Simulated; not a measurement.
# Ti2O4, PBE: a self-consistent calculation at fixed positions

Program: an electronic-structure code (development build), plane waves with its own PAW datasets. The cell is strained, with displaced atoms. It was generated, and needn't be a real material.

## Input

Lengths are in Å, energies in eV and positions fractional. Keys for the starting density, mixing and convergence are left out.

```yaml
crystal:
  lattice:
    - [-1.77591191, 1.9551059, 4.79499899]
    - [2.0626973, -1.76625128, 4.83392415]
    - [1.74728256, 1.73762193, -4.71993375]
  atoms:
    - { symbol: Ti, position: [0.02685282, 0.99408737, 0.01220947] }
    - { symbol: Ti, position: [0.79124419, 0.27634256, 0.5545389] }
    - { symbol: O, position: [0.20255415, 0.14744573, 0.98776462] }
    - { symbol: O, position: [0.9238533, 0.41348977, 0.50130932] }
    - { symbol: O, position: [0.58326403, 0.07786675, 0.51231016] }
    - { symbol: O, position: [0.83422107, 0.80762007, 0.97303061] }
kpoints:
  mp_grid: { grid: [5, 5, 7], shift: [0.5, 0.0, 0.0] }
magnetization:
  spin_polarized: false
scf:
  occupations: { method: fermi_dirac }
  lower_state_search: "off"
hamiltonian:
  pseudopotentials: { kind: paw }
  xc: pbe
total_charge: 2
basis:
  ecutwfc: 420
```

## Result

- Free energy: -7285.9195 eV per cell, -1214.3199 eV per atom (its zero depends on the PAW datasets)
- Energy extrapolated to zero smearing: -7285.8574 eV per cell
- Valence electrons: 46
- k-points at the start of the run: 88
- Spin: not polarised

Electrons near each atom are the smooth valence density's integral over a sphere (radii in Å: Ti 1.40, O 0.95). The spheres may overlap, only waves up to 11 Å⁻¹ are summed, and the values aren't ionic charges.

| Atom | Electrons |
|---|---|
| Ti 1 | 12.77 |
| Ti 2 | 13.06 |
| O 3 | 5.70 |
| O 4 | 5.83 |
| O 5 | 5.66 |
| O 6 | 5.73 |

Long-wave Fourier components of the smooth valence density, as its integral over the cell times exp(-iG·r), in electrons:

| h k l | d, Å | Re | Im |
|---|---|---|---|
| 1 1 -1 | 4.805 | -0.15 | 1.11 |
| 0 1 0 | 3.612 | 11.5 | -11.8 |
| 1 0 0 | 3.493 | 13.6 | 10.4 |
| 1 0 -1 | 3.467 | 12.7 | -13.8 |
| 0 1 -1 | 3.399 | 10.9 | 12.9 |
| 1 -1 0 | 2.672 | -0.40 | -2.36 |
| 0 0 1 | 2.627 | 0.28 | 3.03 |
| 1 2 -1 | 2.526 | 0.54 | -2.22 |
| 2 1 -1 | 2.469 | -3.69 | 2.16 |
| 2 2 -2 | 2.402 | 5.99 | -1.35 |
| 2 1 -2 | 2.381 | -0.69 | 0.08 |
| 1 1 0 | 2.376 | 2.94 | -3.37 |
| 1 2 -2 | 2.372 | -1.89 | 2.45 |
| 0 2 -1 | 2.348 | 4.09 | -0.03 |

This state isn't known to be the ground state.
